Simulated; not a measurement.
# Sr2O3Ir, PBE: a self-consistent calculation at fixed positions

Program: an electronic-structure code (development build), plane waves with its own PAW datasets. The cell is a known structure type with other elements put in, at an estimated volume. It was generated, and needn't be a real material.

## Input

Lengths are in Å, energies in eV and positions fractional. Keys for the starting density, mixing and convergence are left out.

```yaml
crystal:
  lattice:
    - [2.493786, 2.554993, 0.0]
    - [2.493786, -2.554993, 0.0]
    - [1.578228, 0.0, -11.159041]
  atoms:
    - { symbol: Sr, position: [0.433, 0.433, 0.728] }
    - { symbol: Sr, position: [0.567, 0.567, 0.272] }
    - { symbol: O, position: [0.0, 0.0, 0.657] }
    - { symbol: O, position: [0.0, 0.0, 0.343] }
    - { symbol: Ir, position: [0.0, 0.0, 0.5] }
    - { symbol: O, position: [0.5, 0.5, 0.5] }
kpoints:
  mp_grid: { grid: [5, 5, 2], shift: [0.5, 0.5, 0.0] }
magnetization:
  spin_polarized: false
scf:
  occupations: { method: fermi_dirac }
  lower_state_search: "off"
hamiltonian:
  pseudopotentials: { kind: paw }
  xc: pbe
basis:
  ecutwfc: 420
```

## Result

- Free energy: -20724.7562 eV per cell, -3454.1260 eV per atom (its zero depends on the PAW datasets)
- Energy extrapolated to zero smearing: -20724.6228 eV per cell
- Valence electrons: 55
- k-points at the start of the run: 18
- Spin: not polarised

Electrons near each atom are the smooth valence density's integral over a sphere (radii in Å: Sr 1.40, O 0.95, Ir 1.40). The spheres may overlap, only waves up to 11 Å⁻¹ are summed, and the values aren't ionic charges.

| Atom | Electrons |
|---|---|
| Sr 1 | 8.07 |
| Sr 2 | 8.07 |
| O 3 | 5.81 |
| O 4 | 5.81 |
| Ir 5 | 16.62 |
| O 6 | 5.46 |

Long-wave Fourier components of the smooth valence density, as its integral over the cell times exp(-iG·r), in electrons:

| h k l | d, Å | Re | Im |
|---|---|---|---|
| 0 0 1 | 11.159 | -31.3 | 0.00 |
| 0 0 2 | 5.580 | 1.20 | 0.00 |
| 0 0 3 | 3.720 | -1.96 | 0.00 |
| 0 1 0 | 3.551 | 6.20 | 0.00 |
| 1 0 0 | 3.551 | 6.20 | 0.00 |
| 0 1 1 | 3.487 | -5.90 | 0.00 |
| 1 0 1 | 3.487 | -5.90 | 0.00 |
| 0 1 -1 | 3.289 | -14.0 | 0.00 |
| 1 0 -1 | 3.289 | -14.0 | 0.00 |
| 0 1 2 | 3.143 | 9.45 | 0.00 |
| 1 0 2 | 3.143 | 9.45 | 0.00 |
| 0 1 -2 | 2.868 | 10.3 | 0.00 |
| 1 0 -2 | 2.868 | 10.3 | 0.00 |
| 0 0 4 | 2.790 | 15.1 | 0.00 |

This state isn't known to be the ground state.
